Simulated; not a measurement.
# Ge2Te2Zr2, a composed functional: a self-consistent calculation at fixed positions

Program: an electronic-structure code (development build), plane waves with its own PAW datasets. The cell is strained, with displaced atoms. It was generated, and needn't be a real material.

## Input

Lengths are in Å, energies in eV and positions fractional. Keys for the starting density, mixing and convergence are left out.

```yaml
crystal:
  lattice:
    - [3.816453, 0.004357, -0.007149]
    - [0.004357, 3.823054, -0.006362]
    - [-0.015902, -0.014152, 8.493665]
  atoms:
    - { symbol: Ge, position: [0.005686, 0.018201, 0.003714] }
    - { symbol: Ge, position: [0.515643, 0.499626, 0.993218] }
    - { symbol: Te, position: [0.996863, 0.514498, 0.625899] }
    - { symbol: Te, position: [0.505701, 0.981016, 0.375095] }
    - { symbol: Zr, position: [0.999333, 0.496195, 0.249419] }
    - { symbol: Zr, position: [0.490389, 0.003303, 0.746598] }
kpoints:
  mp_grid: { grid: [5, 5, 2], shift: [0.5, 0.0, 0.5] }
magnetization:
  spin_polarized: false
scf:
  occupations: { method: fermi_dirac }
  lower_state_search: "off"
hamiltonian:
  pseudopotentials: { kind: paw }
  xc: { exchange: pbe, correlation: none }
basis:
  ecutwfc: 420
```

## Result

- Free energy: -30569.8863 eV per cell, -5094.9810 eV per atom (its zero depends on the PAW datasets)
- Energy extrapolated to zero smearing: -30569.8745 eV per cell
- Valence electrons: 84
- k-points at the start of the run: 25
- Spin: not polarised

Electrons near each atom are the smooth valence density's integral over a sphere (radii in Å: Ge 1.40, Te 1.40, Zr 1.40). The spheres may overlap, only waves up to 11 Å⁻¹ are summed, and the values aren't ionic charges.

| Atom | Electrons |
|---|---|
| Ge 1 | 13.16 |
| Ge 2 | 13.16 |
| Te 3 | 14.39 |
| Te 4 | 14.38 |
| Zr 5 | 10.11 |
| Zr 6 | 10.11 |

Long-wave Fourier components of the smooth valence density, as its integral over the cell times exp(-iG·r), in electrons:

| h k l | d, Å | Re | Im |
|---|---|---|---|
| 0 0 1 | 8.494 | 5.43 | 0.32 |
| 0 0 2 | 4.247 | 6.36 | 0.03 |
| 0 1 0 | 3.823 | -0.10 | 0.76 |
| 1 0 0 | 3.816 | 0.06 | 0.88 |
| 0 1 -1 | 3.490 | -0.42 | -1.02 |
| 1 0 -1 | 3.486 | -0.26 | -0.25 |
| 0 1 1 | 3.482 | -0.10 | -4.58 |
| 1 0 1 | 3.476 | 0.79 | 0.75 |
| 0 1 -2 | 2.846 | 0.39 | -17.4 |
| 1 0 -2 | 2.844 | 0.19 | 19.9 |
| 0 1 2 | 2.837 | -0.24 | 15.6 |
| 1 0 2 | 2.833 | -0.30 | -18.1 |
| 0 0 3 | 2.831 | 31.5 | 0.42 |
| 1 1 0 | 2.704 | -9.30 | -2.71 |

This state isn't known to be the ground state.
